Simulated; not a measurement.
# OsCd2Na2O6, a composed functional: a self-consistent calculation at fixed positions

Program: an electronic-structure code (development build), plane waves with its own PAW datasets. The cell is a crystal's, with a point defect. It was generated, and needn't be a real material.

## Input

Lengths are in Å, energies in eV and positions fractional. Keys for the starting density, mixing and convergence are left out.

```yaml
crystal:
  lattice:
    - [2.814483, 4.917809, 0.063907]
    - [2.857368, -4.942633, -0.12628]
    - [2.003024, -0.11247, -5.42565]
  atoms:
    - { symbol: Os, position: [0.995663, 0.973812, 0.002967] }
    - { symbol: Cd, position: [0.662764, 0.328901, 0.004529] }
    - { symbol: Cd, position: [0.330155, 0.670937, 0.001698] }
    - { symbol: Na, position: [0.829476, 0.172799, 0.511329] }
    - { symbol: Na, position: [0.151118, 0.831345, 0.498954] }
    - { symbol: O, position: [0.649206, 0.934266, 0.222444] }
    - { symbol: O, position: [0.058602, 0.362657, 0.803381] }
    - { symbol: O, position: [0.388322, 0.083821, 0.783702] }
    - { symbol: O, position: [0.927974, 0.631887, 0.223653] }
    - { symbol: O, position: [0.776679, 0.777472, 0.776442] }
    - { symbol: O, position: [0.215663, 0.22424, 0.2022] }
kpoints:
  mp_grid: { grid: [4, 4, 4], shift: [0.5, 0.5, 0.5] }
magnetization:
  spin_polarized: false
scf:
  occupations: { method: fermi_dirac, width: 0.0156 }
  lower_state_search: "off"
hamiltonian:
  pseudopotentials: { kind: paw }
  xc: { exchange: r2scan, correlation: pbesol }
basis:
  ecutwfc: 500
```

## Result

- Free energy: -34362.6684 eV per cell, -3123.8789 eV per atom (its zero depends on the PAW datasets)
- Energy extrapolated to zero smearing: -34362.6678 eV per cell
- Valence electrons: 110
- k-points at the start of the run: 32
- Spin: not polarised

Electrons near each atom are the smooth valence density's integral over a sphere (radii in Å: Os 1.40, Cd 1.40, Na 1.40, O 0.95). The spheres may overlap, only waves up to 11 Å⁻¹ are summed, and the values aren't ionic charges.

| Atom | Electrons |
|---|---|
| Os 1 | 14.93 |
| Cd 2 | 18.73 |
| Cd 3 | 18.70 |
| Na 4 | 8.38 |
| Na 5 | 8.38 |
| O 6 | 5.62 |
| O 7 | 5.64 |
| O 8 | 5.63 |
| O 9 | 5.70 |
| O 10 | 5.64 |
| O 11 | 5.66 |

Long-wave Fourier components of the smooth valence density, as its integral over the cell times exp(-iG·r), in electrons:

| h k l | d, Å | Re | Im |
|---|---|---|---|
| 0 0 1 | 5.400 | 39.0 | -0.45 |
| 1 -1 0 | 4.927 | -8.25 | -2.12 |
| 1 0 0 | 4.678 | 8.15 | 1.77 |
| 0 1 0 | 4.657 | 7.73 | 1.12 |
| 0 1 1 | 4.302 | -8.09 | 0.70 |
| 1 0 1 | 4.207 | -9.76 | -2.15 |
| 1 -1 -1 | 3.712 | 2.73 | 0.22 |
| 1 -1 1 | 3.572 | 2.17 | -1.28 |
| 1 0 -1 | 3.109 | -11.7 | -0.66 |
| 0 1 -1 | 3.061 | -12.3 | -0.10 |
| 1 1 1 | 2.807 | 19.0 | 0.57 |
| 2 -1 0 | 2.799 | 19.2 | -0.58 |
| 1 -2 0 | 2.785 | 19.0 | -3.07 |
| 0 1 2 | 2.768 | -1.98 | -0.19 |

This state isn't known to be the ground state.
